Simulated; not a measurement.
# F6In2, a composed functional: a self-consistent calculation at fixed positions

Program: an electronic-structure code (development build), plane waves with its own PAW datasets. The cell matches entry 1528562 of the Crystallography Open Database, at 0.979 times its volume per atom.

## Input

Lengths are in Å, energies in eV and positions fractional. Keys for the starting density, mixing and convergence are left out.

```yaml
crystal:
  lattice:
    - [1.419118, -4.43999, 0.0]
    - [0.0, 2.446783, -3.967448]
    - [6.236141, 4.43999, 0.0]
  atoms:
    - { symbol: F, position: [0.8333, 0.75, 0.75] }
    - { symbol: F, position: [0.25, 0.3333, 0.75] }
    - { symbol: F, position: [0.6667, 0.1667, 0.75] }
    - { symbol: F, position: [0.1667, 0.25, 0.25] }
    - { symbol: F, position: [0.75, 0.6667, 0.25] }
    - { symbol: F, position: [0.3333, 0.8333, 0.25] }
    - { symbol: In, position: [0.0, 0.0, 0.0] }
    - { symbol: In, position: [0.5, 0.5, 0.5] }
kpoints:
  mp_grid: { grid: [3, 3, 2], shift: [0, 0, 0] }
magnetization:
  spin_polarized: false
scf:
  occupations: { method: cold, width: 0.0407 }
hamiltonian:
  pseudopotentials: { kind: paw }
  xc:
    exchange: hjs_pbesol
    correlation: pbesol
    exx: { coeff: 0.289, omega: 0.224 }
basis:
  ecutwfc: 420
```

## Result

The hybrid ran on the mesh above. Its free energy and density were then corrected to a 5×5×3 mesh, by adding the change that a PBEsol run showed between the two meshes.

- Free energy: -15919.9865 eV per cell, -1989.9983 eV per atom (its zero depends on the PAW datasets)
- Valence electrons: 68
- k-points at the start of the run: 8
- Spin: not polarised

Electrons near each atom are the smooth valence density's integral over a sphere (radii in Å: F 0.96, In 1.40). The spheres may overlap, only waves up to 11 Å⁻¹ are summed, and the values aren't ionic charges.

| Atom | Electrons |
|---|---|
| F 1 | 6.69 |
| F 2 | 6.69 |
| F 3 | 6.69 |
| F 4 | 6.69 |
| F 5 | 6.69 |
| F 6 | 6.69 |
| In 7 | 10.91 |
| In 8 | 10.91 |

Long-wave Fourier components of the smooth valence density, as its integral over the cell times exp(-iG·r), in electrons:

| h k l | d, Å | Re | Im |
|---|---|---|---|
| 0 1 1 | 3.779 | 26.3 | 0.00 |
| 1 0 -1 | 3.779 | 26.3 | 0.00 |
| 1 -1 0 | 3.779 | 26.3 | 0.00 |
| 0 0 2 | 3.583 | -19.8 | 0.00 |
| 0 1 -1 | 3.228 | 7.23 | 0.00 |
| 1 0 1 | 3.228 | 7.23 | 0.00 |
| 1 -1 -2 | 3.228 | 7.23 | 0.00 |
| 1 1 0 | 2.331 | 0.55 | 0.00 |
| 1 -2 -1 | 2.331 | 0.55 | 0.00 |
| 2 -1 -1 | 2.331 | 0.55 | 0.00 |
| 0 1 3 | 2.237 | 4.89 | 0.00 |
| 1 0 -3 | 2.237 | 4.89 | 0.00 |
| 1 -1 2 | 2.237 | 4.89 | 0.00 |
| 1 1 -1 | 2.216 | 16.5 | 0.00 |

This state isn't known to be the ground state.
